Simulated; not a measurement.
# MnC31, r2SCAN: a self-consistent calculation at fixed positions

Program: an electronic-structure code (development build), plane waves with its own PAW datasets. The cell is a crystal's, with a point defect. It was generated, and needn't be a real material.

## Input

Lengths are in Å, energies in eV and positions fractional. Keys for the starting density, mixing and convergence are left out.

```yaml
crystal:
  lattice:
    - [-3.58243115, 3.58243115, 3.58243115]
    - [3.58243115, -3.58243115, 3.58243115]
    - [3.58243115, 3.58243115, -3.58243115]
  atoms:
    - { symbol: Mn, position: [0.0, 0.0, 0.0], spin: 3.0 }
    - { symbol: C, position: [0.0, 0.25, 0.75] }
    - { symbol: C, position: [0.0, 0.5, 0.5] }
    - { symbol: C, position: [0.0, 0.75, 0.25] }
    - { symbol: C, position: [0.25, 0.0, 0.75] }
    - { symbol: C, position: [0.25, 0.25, 0.5] }
    - { symbol: C, position: [0.25, 0.5, 0.25] }
    - { symbol: C, position: [0.25, 0.75, 0.0] }
    - { symbol: C, position: [0.5, 0.0, 0.5] }
    - { symbol: C, position: [0.5, 0.25, 0.25] }
    - { symbol: C, position: [0.5, 0.5, 0.0] }
    - { symbol: C, position: [0.5, 0.75, 0.75] }
    - { symbol: C, position: [0.75, 0.0, 0.25] }
    - { symbol: C, position: [0.75, 0.25, 0.0] }
    - { symbol: C, position: [0.75, 0.5, 0.75] }
    - { symbol: C, position: [0.75, 0.75, 0.5] }
    - { symbol: C, position: [0.25, 0.25, 0.25] }
    - { symbol: C, position: [0.25, 0.5, 0.0] }
    - { symbol: C, position: [0.25, 0.75, 0.75] }
    - { symbol: C, position: [0.25, 0.0, 0.5] }
    - { symbol: C, position: [0.5, 0.25, 0.0] }
    - { symbol: C, position: [0.5, 0.5, 0.75] }
    - { symbol: C, position: [0.5, 0.75, 0.5] }
    - { symbol: C, position: [0.5, 0.0, 0.25] }
    - { symbol: C, position: [0.75, 0.25, 0.75] }
    - { symbol: C, position: [0.75, 0.5, 0.5] }
    - { symbol: C, position: [0.75, 0.75, 0.25] }
    - { symbol: C, position: [0.75, 0.0, 0.0] }
    - { symbol: C, position: [0.0, 0.25, 0.5] }
    - { symbol: C, position: [0.0, 0.5, 0.25] }
    - { symbol: C, position: [0.0, 0.75, 0.0] }
    - { symbol: C, position: [0.0, 0.0, 0.75] }
kpoints:
  mp_grid: { grid: [4, 4, 4], shift: [0.0, 0.0, 0.0] }
magnetization:
  spin_polarized: true
scf:
  occupations: { method: fermi_dirac }
hamiltonian:
  pseudopotentials: { kind: paw }
  xc: r2scan
basis:
  ecutwfc: 500
```

## Result

- Free energy: -11690.3942 eV per cell, -365.3248 eV per atom (its zero depends on the PAW datasets)
- Energy extrapolated to zero smearing: -11690.3303 eV per cell
- Valence electrons: 139
- k-points at the start of the run: 8
- Spin: collinear
- Total spin moment of the cell: about 1.0 μB

Electrons near each atom are the smooth valence density's integral over a sphere (radii in Å: Mn 1.40, C 1.06). The spheres may overlap, only waves up to 11 Å⁻¹ are summed, and the values aren't ionic charges. The spin moments are the program's own, from other spheres that don't overlap.

| Atom | Electrons | Spin moment, μB |
|---|---|---|
| Mn 1 | 18.73 | 0.59 |
| C 2 | 4.68 | 0.01 |
| C 3 | 4.68 | 0.00 |
| C 4 | 4.68 | 0.01 |
| C 5 | 4.68 | 0.01 |
| C 6 | 4.68 | 0.01 |
| C 7 | 4.68 | 0.01 |
| C 8 | 4.68 | 0.01 |
| C 9 | 4.68 | 0.00 |
| C 10 | 4.68 | 0.01 |
| C 11 | 4.68 | 0.00 |
| C 12 | 4.68 | 0.01 |
| C 13 | 4.68 | 0.01 |
| C 14 | 4.68 | 0.01 |
| C 15 | 4.68 | 0.01 |
| C 16 | 4.68 | 0.01 |
| C 17 | 5.13 | -0.01 |
| C 18 | 4.68 | 0.00 |
| C 19 | 4.68 | 0.00 |
| C 20 | 4.68 | 0.00 |
| C 21 | 4.68 | 0.00 |
| C 22 | 4.68 | 0.00 |
| C 23 | 4.68 | 0.00 |
| C 24 | 4.68 | 0.00 |
| C 25 | 4.68 | 0.00 |
| C 26 | 4.68 | 0.00 |
| C 27 | 4.68 | 0.00 |
| C 28 | 5.13 | -0.01 |
| C 29 | 4.68 | 0.00 |
| C 30 | 4.68 | 0.00 |
| C 31 | 5.13 | -0.01 |
| C 32 | 5.13 | -0.01 |

Long-wave Fourier components of the smooth valence density, as its integral over the cell times exp(-iG·r), in electrons:

| h k l | d, Å | Re | Im |
|---|---|---|---|
| 0 0 1 | 5.066 | 9.90 | 0.00 |
| 0 1 0 | 5.066 | 9.90 | 0.00 |
| 0 1 -1 | 5.066 | 9.90 | 0.00 |
| 1 0 0 | 5.066 | 9.90 | 0.00 |
| 1 0 -1 | 5.066 | 9.90 | 0.00 |
| 1 -1 0 | 5.066 | 9.90 | 0.00 |
| 1 1 -1 | 3.582 | 8.96 | 0.00 |
| 1 -1 1 | 3.582 | 8.96 | 0.00 |
| 1 -1 -1 | 3.582 | 8.96 | 0.00 |
| 0 2 -1 | 2.925 | 8.21 | -0.10 |
| 1 1 0 | 2.925 | 8.21 | 0.10 |
| 1 1 -2 | 2.925 | 8.21 | 0.10 |
| 2 0 -1 | 2.925 | 8.21 | -0.10 |
| 0 1 1 | 2.925 | 8.21 | 0.10 |

This state isn't known to be the ground state.
